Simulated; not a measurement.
# Eu4H7, PBE: a self-consistent calculation at fixed positions

Program: an electronic-structure code (development build), plane waves with its own PAW datasets. The cell is a crystal's, with a point defect. It was generated, and needn't be a real material.

## Input

Lengths are in Å, energies in eV and positions fractional. Keys for the starting density, mixing and convergence are left out.

```yaml
crystal:
  lattice:
    - [6.226629, -0.052239, -0.060488]
    - [-0.031784, 3.741141, -0.019015]
    - [-0.069766, -0.036046, 7.188394]
  atoms:
    - { symbol: Eu, position: [0.297608, 0.254063, 0.368212] }
    - { symbol: Eu, position: [0.167533, 0.811686, 0.911383] }
    - { symbol: Eu, position: [0.794729, 0.242756, 0.105233] }
    - { symbol: Eu, position: [0.750703, 0.757668, 0.589634] }
    - { symbol: H, position: [0.043029, 0.191675, 0.680725] }
    - { symbol: H, position: [0.538547, 0.810978, 0.191575] }
    - { symbol: H, position: [0.524203, 0.256225, 0.825146] }
    - { symbol: H, position: [0.941739, 0.709013, 0.318646] }
    - { symbol: H, position: [0.374798, 0.705928, 0.506229] }
    - { symbol: H, position: [0.667124, 0.277866, 0.452287] }
    - { symbol: H, position: [0.865013, 0.726084, 0.932551] }
kpoints:
  mp_grid: { grid: [3, 5, 3], shift: [0.0, 0.0, 0.0] }
magnetization:
  spin_polarized: false
scf:
  occupations: { method: fermi_dirac }
  lower_state_search: "off"
hamiltonian:
  pseudopotentials: { kind: paw }
  xc: pbe
basis:
  ecutwfc: 420
```

## Result

- Free energy: -35154.0574 eV per cell, -3195.8234 eV per atom (its zero depends on the PAW datasets)
- Energy extrapolated to zero smearing: -35152.4607 eV per cell
- Valence electrons: 75
- k-points at the start of the run: 23
- Spin: not polarised

Electrons near each atom are the smooth valence density's integral over a sphere (radii in Å: Eu 1.40, H 0.66). The spheres may overlap, only waves up to 11 Å⁻¹ are summed, and the values aren't ionic charges.

| Atom | Electrons |
|---|---|
| Eu 1 | 14.76 |
| Eu 2 | 14.83 |
| Eu 3 | 14.77 |
| Eu 4 | 14.75 |
| H 5 | 0.61 |
| H 6 | 0.60 |
| H 7 | 0.57 |
| H 8 | 0.62 |
| H 9 | 0.69 |
| H 10 | 0.69 |
| H 11 | 0.73 |

Long-wave Fourier components of the smooth valence density, as its integral over the cell times exp(-iG·r), in electrons:

| h k l | d, Å | Re | Im |
|---|---|---|---|
| 0 0 1 | 7.187 | 0.77 | -4.25 |
| 1 0 0 | 6.225 | 6.43 | 3.31 |
| 1 0 -1 | 4.752 | 13.1 | -6.19 |
| 1 0 1 | 4.661 | 9.21 | 2.70 |
| 0 1 0 | 3.741 | 4.97 | -0.17 |
| 0 0 2 | 3.594 | 11.6 | 1.35 |
| 0 1 -1 | 3.332 | 26.6 | -3.70 |
| 0 1 1 | 3.304 | -18.8 | 1.13 |
| 1 -1 0 | 3.231 | 4.04 | -7.67 |
| 1 1 0 | 3.182 | 0.20 | 3.03 |
| 1 0 -2 | 3.139 | -31.7 | 4.95 |
| 2 0 0 | 3.112 | -29.5 | 2.83 |
| 1 0 2 | 3.086 | 36.6 | 2.53 |
| 1 -1 -1 | 2.948 | -29.1 | -4.74 |

This state isn't known to be the ground state.
